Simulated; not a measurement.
# Fe2F11Rb4Na2, r2SCAN: a self-consistent calculation at fixed positions

Program: an electronic-structure code (development build), plane waves with its own PAW datasets. The cell is a crystal's, with a point defect. It was generated, and needn't be a real material.

## Input

Lengths are in Å, energies in eV and positions fractional. Keys for the starting density, mixing and convergence are left out.

```yaml
crystal:
  lattice:
    - [-4.272491, 8.520755, 4.565091]
    - [4.29214, 0.120907, 4.342925]
    - [4.378073, 4.295681, 0.034975]
  atoms:
    - { symbol: Fe, position: [0.004472, 0.998476, 0.995036] }
    - { symbol: Fe, position: [0.496477, 0.536715, 0.995581] }
    - { symbol: F, position: [0.408063, 0.629565, 0.184355] }
    - { symbol: F, position: [0.898739, 0.094816, 0.226081] }
    - { symbol: F, position: [0.606118, 0.384613, 0.232118] }
    - { symbol: F, position: [0.102588, 0.871015, 0.792804] }
    - { symbol: F, position: [0.604558, 0.383229, 0.763608] }
    - { symbol: F, position: [0.383759, 0.581644, 0.810625] }
    - { symbol: F, position: [0.894533, 0.096795, 0.784321] }
    - { symbol: F, position: [0.101388, 0.315343, 0.780511] }
    - { symbol: F, position: [0.607884, 0.842954, 0.763597] }
    - { symbol: F, position: [0.393469, 0.175444, 0.215616] }
    - { symbol: F, position: [0.906519, 0.675894, 0.232173] }
    - { symbol: Rb, position: [0.118264, 0.386414, 0.244075] }
    - { symbol: Rb, position: [0.609553, 0.879251, 0.245011] }
    - { symbol: Rb, position: [0.367862, 0.129718, 0.76041] }
    - { symbol: Rb, position: [0.880757, 0.627051, 0.741959] }
    - { symbol: Na, position: [0.245255, 0.763245, 0.505551] }
    - { symbol: Na, position: [0.749102, 0.251358, 0.494757] }
kpoints:
  mp_grid: { grid: [2, 4, 4], shift: [0.0, 0.5, 0.0] }
magnetization:
  spin_polarized: false
scf:
  occupations: { method: fermi_dirac, width: 0.1267 }
  lower_state_search: "off"
hamiltonian:
  pseudopotentials: { kind: paw }
  xc: r2scan
basis:
  ecutwfc: 500
```

## Result

- Free energy: -33984.2430 eV per cell, -1788.6444 eV per atom (its zero depends on the PAW datasets)
- Energy extrapolated to zero smearing: -33984.0277 eV per cell
- Valence electrons: 163
- k-points at the start of the run: 16
- Spin: not polarised

Electrons near each atom are the smooth valence density's integral over a sphere (radii in Å: Fe 1.40, F 0.96, Rb 1.40, Na 1.40). The spheres may overlap, only waves up to 11 Å⁻¹ are summed, and the values aren't ionic charges.

| Atom | Electrons |
|---|---|
| Fe 1 | 16.98 |
| Fe 2 | 17.59 |
| F 3 | 6.90 |
| F 4 | 6.74 |
| F 5 | 6.73 |
| F 6 | 6.77 |
| F 7 | 6.71 |
| F 8 | 6.78 |
| F 9 | 6.75 |
| F 10 | 6.77 |
| F 11 | 6.76 |
| F 12 | 6.72 |
| F 13 | 6.76 |
| Rb 14 | 7.46 |
| Rb 15 | 7.46 |
| Rb 16 | 7.45 |
| Rb 17 | 7.46 |
| Na 18 | 8.18 |
| Na 19 | 8.24 |

Long-wave Fourier components of the smooth valence density, as its integral over the cell times exp(-iG·r), in electrons:

| h k l | d, Å | Re | Im |
|---|---|---|---|
| 1 0 0 | 10.066 | -4.56 | 2.74 |
| 0 1 1 | 5.241 | -4.31 | 8.06 |
| 0 1 0 | 5.175 | -3.00 | -0.81 |
| 1 0 1 | 5.136 | 2.40 | 1.73 |
| 1 1 1 | 5.051 | 24.8 | 4.96 |
| 2 0 0 | 5.033 | 33.0 | 5.31 |
| 0 0 1 | 4.995 | 26.9 | 7.40 |
| 1 -1 0 | 4.864 | 24.9 | 7.44 |
| 1 1 0 | 4.378 | 38.3 | -0.32 |
| 1 -1 -1 | 4.329 | 38.6 | 4.01 |
| 2 0 1 | 4.245 | 50.8 | 2.48 |
| 2 1 1 | 4.025 | 8.13 | 6.99 |
| 1 0 -1 | 4.017 | -6.55 | -9.25 |
| 2 -1 0 | 3.865 | 2.46 | -0.33 |

This state isn't known to be the ground state.
